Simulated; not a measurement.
# O8Ga2As2, PBE: a self-consistent calculation at fixed positions

Program: an electronic-structure code (development build), plane waves with its own PAW datasets. The cell is a known structure type with other elements put in, then strained and with its atoms displaced. It was generated, and needn't be a real material.

## Input

Lengths are in Å, energies in eV and positions fractional. Keys for the starting density, mixing and convergence are left out.

```yaml
crystal:
  lattice:
    - [3.732422, 3.367588, -0.192742]
    - [3.766893, -3.402184, -0.023182]
    - [0.212518, 0.16749, -6.976704]
  atoms:
    - { symbol: O, position: [0.231963, 0.180317, 0.811846] }
    - { symbol: O, position: [0.776602, 0.827606, 0.301819] }
    - { symbol: O, position: [0.168615, 0.222586, 0.185605] }
    - { symbol: O, position: [0.833133, 0.778558, 0.6871] }
    - { symbol: O, position: [0.606396, 0.270049, 0.026847] }
    - { symbol: O, position: [0.401904, 0.732687, 0.533778] }
    - { symbol: O, position: [0.2789, 0.606482, 0.968935] }
    - { symbol: O, position: [0.727677, 0.385273, 0.461319] }
    - { symbol: Ga, position: [0.189441, 0.809462, 0.745111] }
    - { symbol: Ga, position: [0.817731, 0.185534, 0.243936] }
    - { symbol: As, position: [0.318303, 0.322324, 0.003476] }
    - { symbol: As, position: [0.688631, 0.677737, 0.500766] }
kpoints:
  mp_grid: { grid: [4, 4, 3], shift: [0.5, 0.5, 0.5] }
magnetization:
  spin_polarized: false
scf:
  occupations: { method: fermi_dirac }
  lower_state_search: "off"
hamiltonian:
  pseudopotentials: { kind: paw }
  xc: pbe
basis:
  ecutwfc: 420
```

## Result

- Free energy: -21807.9906 eV per cell, -1817.3325 eV per atom (its zero depends on the PAW datasets)
- Energy extrapolated to zero smearing: -21807.9906 eV per cell
- Valence electrons: 104
- k-points at the start of the run: 24
- Spin: not polarised

Electrons near each atom are the smooth valence density's integral over a sphere (radii in Å: O 0.95, Ga 1.40, As 1.40). The spheres may overlap, only waves up to 11 Å⁻¹ are summed, and the values aren't ionic charges.

| Atom | Electrons |
|---|---|
| O 1 | 5.86 |
| O 2 | 5.89 |
| O 3 | 6.07 |
| O 4 | 5.86 |
| O 5 | 6.16 |
| O 6 | 6.29 |
| O 7 | 6.19 |
| O 8 | 6.11 |
| Ga 9 | 12.88 |
| Ga 10 | 13.04 |
| As 11 | 19.96 |
| As 12 | 19.31 |

Long-wave Fourier components of the smooth valence density, as its integral over the cell times exp(-iG·r), in electrons:

| h k l | d, Å | Re | Im |
|---|---|---|---|
| 0 0 1 | 6.961 | 0.63 | -0.34 |
| 0 1 0 | 5.049 | -5.47 | -0.25 |
| 1 0 0 | 4.990 | -4.86 | 0.22 |
| 1 0 1 | 4.210 | 22.7 | -32.5 |
| 0 1 1 | 4.094 | -23.3 | -32.4 |
| 0 1 -1 | 4.081 | 22.8 | -31.7 |
| 1 0 -1 | 3.917 | -23.3 | -30.1 |
| 1 1 0 | 3.744 | 3.79 | 0.46 |
| 0 0 2 | 3.481 | 5.90 | -1.97 |
| 1 1 1 | 3.383 | -0.36 | 24.5 |
| 1 -1 0 | 3.382 | 16.1 | 0.37 |
| 1 1 -1 | 3.219 | 0.93 | 24.1 |
| 1 -1 1 | 3.103 | 15.7 | 0.78 |
| 1 -1 -1 | 2.984 | -14.4 | 2.08 |

This state isn't known to be the ground state.
